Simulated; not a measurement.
# VCa2N2, a composed functional: a self-consistent calculation at fixed positions

Program: an electronic-structure code (development build), plane waves with its own PAW datasets. The cell is a known structure type with other elements put in, at an estimated volume. It was generated, and needn't be a real material.

## Input

Lengths are in Å, energies in eV and positions fractional. Keys for the starting density, mixing and convergence are left out.

```yaml
crystal:
  lattice:
    - [0.0, 3.591465, 0.0]
    - [3.591465, 0.0, 0.0]
    - [1.795732, 1.795732, -6.343217]
  atoms:
    - { symbol: V, position: [0.0, 0.0, 0.0], spin: 2.0 }
    - { symbol: Ca, position: [0.336, 0.336, 0.328], spin: 0.0 }
    - { symbol: Ca, position: [0.664, 0.664, 0.672], spin: 0.0 }
    - { symbol: "N", position: [0.1455, 0.1455, 0.709], spin: 0.0 }
    - { symbol: "N", position: [0.8545, 0.8545, 0.291], spin: 0.0 }
kpoints:
  mp_grid: { grid: [5, 5, 3], shift: [0, 0, 0] }
magnetization:
  spin_polarized: true
scf:
  occupations: { method: fermi_dirac }
hamiltonian:
  pseudopotentials: { kind: paw }
  xc:
    exchange: pbe
    correlation: pbe
    exx: { coeff: 0.455, omega: 0.331 }
basis:
  ecutwfc: 420
```

## Result

- Free energy: -7318.8838 eV per cell, -1463.7768 eV per atom (its zero depends on the PAW datasets)
- Energy extrapolated to zero smearing: -7318.8743 eV per cell
- Valence electrons: 43
- k-points at the start of the run: 24
- Spin: collinear
- Total spin moment of the cell: about 2.6 μB

Electrons near each atom are the smooth valence density's integral over a sphere (radii in Å: V 1.40, Ca 1.40, N 1.02). The spheres may overlap, only waves up to 11 Å⁻¹ are summed, and the values aren't ionic charges. The spin moments are the program's own, from other spheres that don't overlap.

| Atom | Electrons | Spin moment, μB |
|---|---|---|
| V 1 | 12.69 | 1.52 |
| Ca 2 | 8.55 | 0.01 |
| Ca 3 | 8.55 | 0.01 |
| N 4 | 4.93 | -0.08 |
| N 5 | 4.93 | -0.08 |

Long-wave Fourier components of the smooth valence density, as its integral over the cell times exp(-iG·r), in electrons:

| h k l | d, Å | Re | Im |
|---|---|---|---|
| 0 0 1 | 6.343 | 1.09 | 0.00 |
| 0 1 0 | 3.456 | 7.48 | 0.00 |
| 0 1 1 | 3.456 | 7.48 | 0.00 |
| 1 0 0 | 3.456 | 7.48 | 0.00 |
| 1 0 1 | 3.456 | 7.48 | 0.00 |
| 0 0 2 | 3.172 | -4.63 | 0.00 |
| 0 1 -1 | 2.737 | 12.1 | 0.00 |
| 1 0 -1 | 2.737 | 12.1 | 0.00 |
| 0 1 2 | 2.737 | 12.1 | 0.00 |
| 1 0 2 | 2.737 | 12.1 | 0.00 |
| 1 1 1 | 2.539 | 22.9 | 0.00 |
| 1 -1 0 | 2.539 | 22.9 | 0.00 |
| 1 1 0 | 2.358 | 1.14 | 0.00 |
| 1 1 2 | 2.358 | 1.14 | 0.00 |

This state isn't known to be the ground state.
